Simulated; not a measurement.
# ZnSe, HSE06: a self-consistent calculation at fixed positions

Program: an electronic-structure code (development build), plane waves with its own PAW datasets. The cell is a known structure type with other elements put in, at an estimated volume. It was generated, and needn't be a real material.

## Input

Lengths are in Å, energies in eV and positions fractional. Keys for the starting density, mixing and convergence are left out.

```yaml
crystal:
  lattice:
    - [0.0, 2.539777, 2.539777]
    - [2.539777, 0.0, 2.539777]
    - [2.539777, 2.539777, 0.0]
  atoms:
    - { symbol: Zn, position: [0.5, 0.5, 0.5] }
    - { symbol: Se, position: [0.0, 0.0, 0.0] }
kpoints:
  mp_grid: { grid: [4, 4, 4], shift: [0, 0, 0] }
magnetization:
  spin_polarized: false
scf:
  occupations: { method: fermi_dirac, width: 0.0368 }
hamiltonian:
  pseudopotentials: { kind: paw }
  xc: hse06
basis:
  ecutwfc: 420
```

## Result

The hybrid ran on the mesh above. Its free energy and density were then corrected to a 6×6×6 mesh, by adding the change that a PBE run showed between the two meshes.

- Free energy: -8790.2524 eV per cell, -4395.1262 eV per atom (its zero depends on the PAW datasets)
- Valence electrons: 28
- k-points at the start of the run: 8
- Spin: not polarised

Electrons near each atom are the smooth valence density's integral over a sphere (radii in Å: Zn 1.40, Se 1.40). The spheres may overlap, only waves up to 11 Å⁻¹ are summed, and the values aren't ionic charges.

| Atom | Electrons |
|---|---|
| Zn 1 | 11.34 |
| Se 2 | 15.30 |

Long-wave Fourier components of the smooth valence density, as its integral over the cell times exp(-iG·r), in electrons:

| h k l | d, Å | Re | Im |
|---|---|---|---|
| 0 0 1 | 2.933 | 2.46 | 0.00 |
| 0 1 0 | 2.933 | 2.46 | 0.00 |
| 1 0 0 | 2.933 | 2.46 | 0.00 |
| 1 1 1 | 2.933 | 2.46 | 0.00 |
| 0 1 1 | 2.540 | 17.3 | 0.00 |
| 1 0 1 | 2.540 | 17.3 | 0.00 |
| 1 1 0 | 2.540 | 17.3 | 0.00 |
| 0 1 -1 | 1.796 | 12.8 | 0.00 |
| 1 0 -1 | 1.796 | 12.8 | 0.00 |
| 1 1 2 | 1.796 | 12.8 | 0.00 |
| 1 2 1 | 1.796 | 12.8 | 0.00 |
| 1 -1 0 | 1.796 | 12.8 | 0.00 |
| 2 1 1 | 1.796 | 12.8 | 0.00 |
| 0 1 2 | 1.532 | 0.69 | 0.00 |

This state isn't known to be the ground state.
